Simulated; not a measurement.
# Er2Na4, PBE: a self-consistent calculation at fixed positions

Program: an electronic-structure code (development build), plane waves with its own PAW datasets. The cell is a known structure type with other elements put in, then strained and with its atoms displaced. It was generated, and needn't be a real material.

## Input

Lengths are in Å, energies in eV and positions fractional. Keys for the starting density, mixing and convergence are left out.

```yaml
crystal:
  lattice:
    - [-0.010971, 4.009036, 4.054974]
    - [4.026767, -0.006628, 4.050632]
    - [4.051825, 4.029751, -0.031685]
  atoms:
    - { symbol: Er, position: [0.011963, 0.016151, 0.989926] }
    - { symbol: Er, position: [0.272593, 0.238326, 0.238442] }
    - { symbol: Na, position: [0.614494, 0.611178, 0.63667] }
    - { symbol: Na, position: [0.109434, 0.611351, 0.644088] }
    - { symbol: Na, position: [0.610368, 0.606163, 0.134923] }
    - { symbol: Na, position: [0.63211, 0.121879, 0.616094] }
kpoints:
  mp_grid: { grid: [4, 4, 4], shift: [0.5, 0.0, 0.0] }
magnetization:
  spin_polarized: false
scf:
  occupations: { method: fermi_dirac }
  lower_state_search: "off"
hamiltonian:
  pseudopotentials: { kind: paw }
  xc: pbe
basis:
  ecutwfc: 420
```

## Result

- Free energy: -30114.3203 eV per cell, -5019.0534 eV per atom (its zero depends on the PAW datasets)
- Energy extrapolated to zero smearing: -30113.7376 eV per cell
- Valence electrons: 80
- k-points at the start of the run: 32
- Spin: not polarised

Electrons near each atom are the smooth valence density's integral over a sphere (radii in Å: Er 1.40, Na 1.40). The spheres may overlap, only waves up to 11 Å⁻¹ are summed, and the values aren't ionic charges.

| Atom | Electrons |
|---|---|
| Er 1 | 20.08 |
| Er 2 | 20.07 |
| Na 3 | 8.54 |
| Na 4 | 8.54 |
| Na 5 | 8.56 |
| Na 6 | 8.55 |

Long-wave Fourier components of the smooth valence density, as its integral over the cell times exp(-iG·r), in electrons:

| h k l | d, Å | Re | Im |
|---|---|---|---|
| 0 0 1 | 4.701 | 8.91 | -5.62 |
| 1 0 0 | 4.669 | 4.47 | -8.41 |
| 0 1 0 | 4.662 | 6.98 | -10.5 |
| 1 1 1 | 4.652 | 7.88 | 4.25 |
| 1 1 0 | 4.069 | 1.28 | -1.70 |
| 0 1 1 | 4.045 | -0.95 | -3.17 |
| 1 0 1 | 4.023 | 0.01 | 0.97 |
| 1 0 -1 | 2.881 | 28.0 | -7.12 |
| 0 1 -1 | 2.870 | 27.9 | -0.90 |
| 1 1 2 | 2.857 | 28.1 | -0.02 |
| 1 2 1 | 2.856 | 27.6 | -0.67 |
| 2 1 1 | 2.851 | 27.7 | -5.10 |
| 1 -1 0 | 2.847 | 27.8 | -2.61 |
| 1 1 -1 | 2.461 | 19.9 | -22.7 |

This state isn't known to be the ground state.
